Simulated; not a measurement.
# Ag4O4Ni2, r2SCAN: a self-consistent calculation at fixed positions

Program: an electronic-structure code (development build), plane waves with its own PAW datasets. The cell is a slab in vacuum. It was generated, and needn't be a real material.

## Input

Lengths are in Å, energies in eV and positions fractional. Keys for the starting density, mixing and convergence are left out.

```yaml
crystal:
  lattice:
    - [2.913283, 0.0, 0.0]
    - [-2.24556, -8.394487, 0.0]
    - [0.0, 0.0, 17.66298]
  atoms:
    - { symbol: Ag, position: [0.817646, 0.670583, 0.119496], spin: 0.0 }
    - { symbol: Ag, position: [0.383802, 0.717251, 0.249783], spin: 0.0 }
    - { symbol: Ag, position: [0.644134, 0.366148, 0.044021], spin: 0.0 }
    - { symbol: Ag, position: [0.201124, 0.404692, 0.176711], spin: 0.0 }
    - { symbol: O, position: [0.048801, 0.162746, 0.09961], spin: 0.0 }
    - { symbol: O, position: [0.613782, 0.196182, 0.232704], spin: 0.0 }
    - { symbol: O, position: [0.383707, 0.886243, 0.064549], spin: 0.0 }
    - { symbol: O, position: [0.968952, 0.932855, 0.198725], spin: 0.0 }
    - { symbol: Ni, position: [0.969399, 0.004227, 0.013256], spin: 2.0 }
    - { symbol: Ni, position: [0.499608, 0.037211, 0.146277], spin: 2.0 }
kpoints:
  mp_grid: { grid: [6, 2, 1], shift: [0.0, 0.5, 0.0] }
magnetization:
  spin_polarized: true
scf:
  occupations: { method: gaussian, width: 0.1601 }
hamiltonian:
  pseudopotentials: { kind: paw }
  xc: r2scan
basis:
  ecutwfc: 500
```

## Result

- Free energy: -44369.8949 eV per cell, -4436.9895 eV per atom (its zero depends on the PAW datasets)
- Energy extrapolated to zero smearing: -44369.8649 eV per cell
- Valence electrons: 136
- k-points at the start of the run: 6
- Spin: collinear
- Total spin moment of the cell: about 1.9 μB

Electrons near each atom are the smooth valence density's integral over a sphere (radii in Å: Ag 1.40, O 0.95, Ni 1.38). The spheres may overlap, only waves up to 11 Å⁻¹ are summed, and the values aren't ionic charges. The spin moments are the program's own, from other spheres that don't overlap.

| Atom | Electrons | Spin moment, μB |
|---|---|---|
| Ag 1 | 18.02 | 0.01 |
| Ag 2 | 17.93 | 0.00 |
| Ag 3 | 17.97 | 0.01 |
| Ag 4 | 18.00 | 0.04 |
| O 5 | 5.65 | 0.13 |
| O 6 | 5.34 | 0.78 |
| O 7 | 5.65 | 0.17 |
| O 8 | 5.58 | 0.03 |
| Ni 9 | 17.43 | 1.37 |
| Ni 10 | 18.41 | -0.69 |

Long-wave Fourier components of the smooth valence density, as the integral over the cell of the density times exp(-iG·r), in electrons:

| h k l | d, Å | Re | Im |
|---|---|---|---|
| 0 0 1 | 17.663 | 81.4 | -86.6 |
| 0 0 2 | 8.832 | -4.45 | -75.9 |
| 0 1 0 | 8.395 | 9.59 | 1.01 |
| 0 1 1 | 7.582 | 18.7 | -8.18 |
| 0 1 -1 | 7.582 | 3.64 | -9.46 |
| 0 1 2 | 6.084 | 7.03 | -17.8 |
| 0 1 -2 | 6.084 | 16.2 | -13.3 |
| 0 0 3 | 5.888 | -21.3 | -17.9 |
| 0 1 3 | 4.820 | -3.09 | -6.45 |
| 0 1 -3 | 4.820 | 18.6 | 0.73 |
| 0 0 4 | 4.416 | 6.07 | 0.56 |
| 0 2 0 | 4.197 | 8.47 | 3.77 |
| 0 2 1 | 4.083 | 13.7 | 12.8 |
| 0 2 -1 | 4.083 | 21.4 | 3.72 |

This state isn't known to be the ground state.
